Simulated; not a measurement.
# H2Cl2Os2, r2SCAN: a self-consistent calculation at fixed positions

Program: an electronic-structure code (development build), plane waves with its own PAW datasets. The cell is a known structure type with other elements put in, at an estimated volume. It was generated, and needn't be a real material.

## Input

Lengths are in Å, energies in eV and positions fractional. Keys for the starting density, mixing and convergence are left out.

```yaml
crystal:
  lattice:
    - [1.73529, 3.00561, 0.0]
    - [-1.73529, 3.00561, 0.0]
    - [-1.73529, 1.001867, 8.489723]
  atoms:
    - { symbol: H, position: [0.198, 0.604, 0.594] }
    - { symbol: H, position: [0.802, 0.396, 0.406] }
    - { symbol: Cl, position: [0.3893, 0.2214, 0.1679] }
    - { symbol: Cl, position: [0.6107, 0.7786, 0.8321] }
    - { symbol: Os, position: [0.11723, 0.76554, 0.35169] }
    - { symbol: Os, position: [0.88277, 0.23446, 0.64831] }
kpoints:
  mp_grid: { grid: [6, 6, 2], shift: [0.0, 0.5, 0.0] }
magnetization:
  spin_polarized: false
scf:
  occupations: { method: fermi_dirac }
  lower_state_search: "off"
hamiltonian:
  pseudopotentials: { kind: paw }
  xc: r2scan
basis:
  ecutwfc: 500
```

## Result

- Free energy: -24989.9819 eV per cell, -4164.9970 eV per atom (its zero depends on the PAW datasets)
- Energy extrapolated to zero smearing: -24989.8820 eV per cell
- Valence electrons: 48
- k-points at the start of the run: 24
- Spin: not polarised

Electrons near each atom are the smooth valence density's integral over a sphere (radii in Å: H 0.66, Cl 1.28, Os 1.40). The spheres may overlap, only waves up to 11 Å⁻¹ are summed, and the values aren't ionic charges.

| Atom | Electrons |
|---|---|
| H 1 | 0.63 |
| H 2 | 0.63 |
| Cl 3 | 6.25 |
| Cl 4 | 6.25 |
| Os 5 | 14.52 |
| Os 6 | 14.52 |

Long-wave Fourier components of the smooth valence density, as its integral over the cell times exp(-iG·r), in electrons:

| h k l | d, Å | Re | Im |
|---|---|---|---|
| 0 0 1 | 8.490 | -12.9 | 0.00 |
| 0 0 2 | 4.245 | -11.1 | 0.00 |
| 0 1 1 | 2.985 | 8.46 | 0.00 |
| 1 0 0 | 2.985 | 8.47 | 0.00 |
| 1 1 0 | 2.985 | 8.47 | 0.00 |
| 0 1 0 | 2.925 | 1.89 | 0.00 |
| 1 0 -1 | 2.925 | 1.90 | 0.00 |
| 1 1 1 | 2.925 | 1.90 | 0.00 |
| 0 0 3 | 2.830 | 9.94 | 0.00 |
| 0 1 2 | 2.718 | -21.1 | 0.00 |
| 1 0 1 | 2.718 | -21.1 | 0.00 |
| 1 1 -1 | 2.718 | -21.1 | 0.00 |
| 0 1 -1 | 2.589 | -6.94 | 0.00 |
| 1 0 -2 | 2.589 | -6.94 | 0.00 |

This state isn't known to be the ground state.
